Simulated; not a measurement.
# Ir4Th2, PBE: a self-consistent calculation at fixed positions

Program: an electronic-structure code (development build), plane waves with its own PAW datasets. The cell matches entry 1538761 of the Crystallography Open Database, at 1.017 times its volume per atom.

## Input

Lengths are in Å, energies in eV and positions fractional. Keys for the starting density, mixing and convergence are left out.

```yaml
crystal:
  lattice:
    - [0.0, 3.842879, 3.842879]
    - [3.842879, 0.0, 3.842879]
    - [3.842879, 3.842879, 0.0]
  atoms:
    - { symbol: Ir, position: [0.625, 0.625, 0.625] }
    - { symbol: Ir, position: [0.125, 0.625, 0.625] }
    - { symbol: Ir, position: [0.625, 0.625, 0.125] }
    - { symbol: Ir, position: [0.625, 0.125, 0.625] }
    - { symbol: Th, position: [0.0, 0.0, 0.0] }
    - { symbol: Th, position: [0.25, 0.25, 0.25] }
kpoints:
  mp_grid: { grid: [4, 4, 4], shift: [0.0, 0.0, 0.0] }
magnetization:
  spin_polarized: false
scf:
  occupations: { method: fermi_dirac }
  lower_state_search: "off"
hamiltonian:
  pseudopotentials: { kind: paw }
  xc: pbe
basis:
  ecutwfc: 420
```

## Result

- Free energy: -74213.4872 eV per cell, -12368.9145 eV per atom (its zero depends on the PAW datasets)
- Energy extrapolated to zero smearing: -74213.3897 eV per cell
- Valence electrons: 92
- k-points at the start of the run: 8
- Spin: not polarised

Electrons near each atom are the smooth valence density's integral over a sphere (radii in Å: Ir 1.40, Th 1.40). The spheres may overlap, only waves up to 11 Å⁻¹ are summed, and the values aren't ionic charges.

| Atom | Electrons |
|---|---|
| Ir 1 | 16.12 |
| Ir 2 | 16.12 |
| Ir 3 | 16.12 |
| Ir 4 | 16.12 |
| Th 5 | 8.70 |
| Th 6 | 8.70 |

Long-wave Fourier components of the smooth valence density, as its integral over the cell times exp(-iG·r), in electrons:

| h k l | d, Å | Re | Im |
|---|---|---|---|
| 1 1 1 | 4.437 | -11.7 | -11.7 |
| 0 0 1 | 4.437 | -11.7 | 11.7 |
| 0 1 0 | 4.437 | -11.7 | 11.7 |
| 1 0 0 | 4.437 | -11.7 | 11.7 |
| 0 1 -1 | 2.717 | 5.92 | 0.00 |
| 1 0 -1 | 2.717 | 5.92 | 0.00 |
| 1 1 2 | 2.717 | 5.92 | 0.00 |
| 1 2 1 | 2.717 | 5.92 | 0.00 |
| 1 -1 0 | 2.717 | 5.92 | 0.00 |
| 2 1 1 | 2.717 | 5.92 | 0.00 |
| 0 2 1 | 2.317 | 12.2 | 12.2 |
| 1 2 2 | 2.317 | 12.2 | -12.2 |
| 2 0 1 | 2.317 | 12.2 | 12.2 |
| 2 1 2 | 2.317 | 12.2 | -12.2 |

This state isn't known to be the ground state.
